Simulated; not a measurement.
# Nb4Ni4Ge4, PBE: a self-consistent calculation at fixed positions

Program: an electronic-structure code (development build), plane waves with its own PAW datasets. The cell is strained, with displaced atoms. It was generated, and needn't be a real material.

## Input

Lengths are in Å, energies in eV and positions fractional. Keys for the starting density, mixing and convergence are left out.

```yaml
crystal:
  lattice:
    - [6.145159, -0.007068, -0.022063]
    - [-0.004221, 3.696079, -0.001489]
    - [-0.025231, -0.002852, 7.001814]
  atoms:
    - { symbol: Nb, position: [0.051381, 0.258627, 0.685925] }
    - { symbol: Nb, position: [0.47497, 0.781756, 0.1767] }
    - { symbol: Nb, position: [0.514925, 0.27557, 0.822654] }
    - { symbol: Nb, position: [0.973583, 0.701469, 0.318971] }
    - { symbol: Ni, position: [0.146072, 0.266948, 0.087124] }
    - { symbol: Ni, position: [0.348775, 0.770737, 0.561036] }
    - { symbol: Ni, position: [0.661765, 0.238837, 0.413167] }
    - { symbol: Ni, position: [0.840811, 0.781136, 0.92592] }
    - { symbol: Ge, position: [0.284819, 0.240134, 0.365763] }
    - { symbol: Ge, position: [0.243995, 0.794335, 0.909516] }
    - { symbol: Ge, position: [0.778262, 0.252752, 0.119281] }
    - { symbol: Ge, position: [0.732321, 0.801469, 0.631112] }
kpoints:
  mp_grid: { grid: [3, 5, 3], shift: [0.5, 0.5, 0.0] }
magnetization:
  spin_polarized: false
scf:
  occupations: { method: fermi_dirac }
  lower_state_search: "off"
hamiltonian:
  pseudopotentials: { kind: paw }
  xc: pbe
basis:
  ecutwfc: 420
```

## Result

- Free energy: -58751.1790 eV per cell, -4895.9316 eV per atom (its zero depends on the PAW datasets)
- Energy extrapolated to zero smearing: -58751.0676 eV per cell
- Valence electrons: 180
- k-points at the start of the run: 23
- Spin: not polarised

Electrons near each atom are the smooth valence density's integral over a sphere (radii in Å: Nb 1.40, Ni 1.38, Ge 1.40). The spheres may overlap, only waves up to 11 Å⁻¹ are summed, and the values aren't ionic charges.

| Atom | Electrons |
|---|---|
| Nb 1 | 11.43 |
| Nb 2 | 11.71 |
| Nb 3 | 11.55 |
| Nb 4 | 11.57 |
| Ni 5 | 18.53 |
| Ni 6 | 18.14 |
| Ni 7 | 18.29 |
| Ni 8 | 18.29 |
| Ge 9 | 14.02 |
| Ge 10 | 13.93 |
| Ge 11 | 13.97 |
| Ge 12 | 13.77 |

Long-wave Fourier components of the smooth valence density, as the integral over the cell of the density times exp(-iG·r), in electrons:

| h k l | d, Å | Re | Im |
|---|---|---|---|
| 0 0 1 | 7.002 | 3.23 | -5.54 |
| 1 0 0 | 6.145 | -1.32 | -0.92 |
| 1 0 -1 | 4.635 | 21.4 | 0.95 |
| 1 0 1 | 4.602 | 18.3 | -0.67 |
| 0 1 0 | 3.696 | 8.57 | -1.67 |
| 0 0 2 | 3.501 | 15.5 | 0.86 |
| 0 1 -1 | 3.270 | 26.1 | -4.65 |
| 0 1 1 | 3.268 | -27.2 | 5.40 |
| 1 -1 0 | 3.171 | -3.41 | 3.90 |
| 1 1 0 | 3.164 | -5.07 | -0.11 |
| 2 0 0 | 3.072 | -32.0 | 3.59 |
| 1 0 -2 | 3.051 | 2.47 | 1.53 |
| 1 0 2 | 3.033 | -4.16 | -7.06 |
| 1 -1 -1 | 2.892 | 14.2 | -7.52 |

This state isn't known to be the ground state. Spin polarisation was switched off, and a magnetic state may lie much lower.
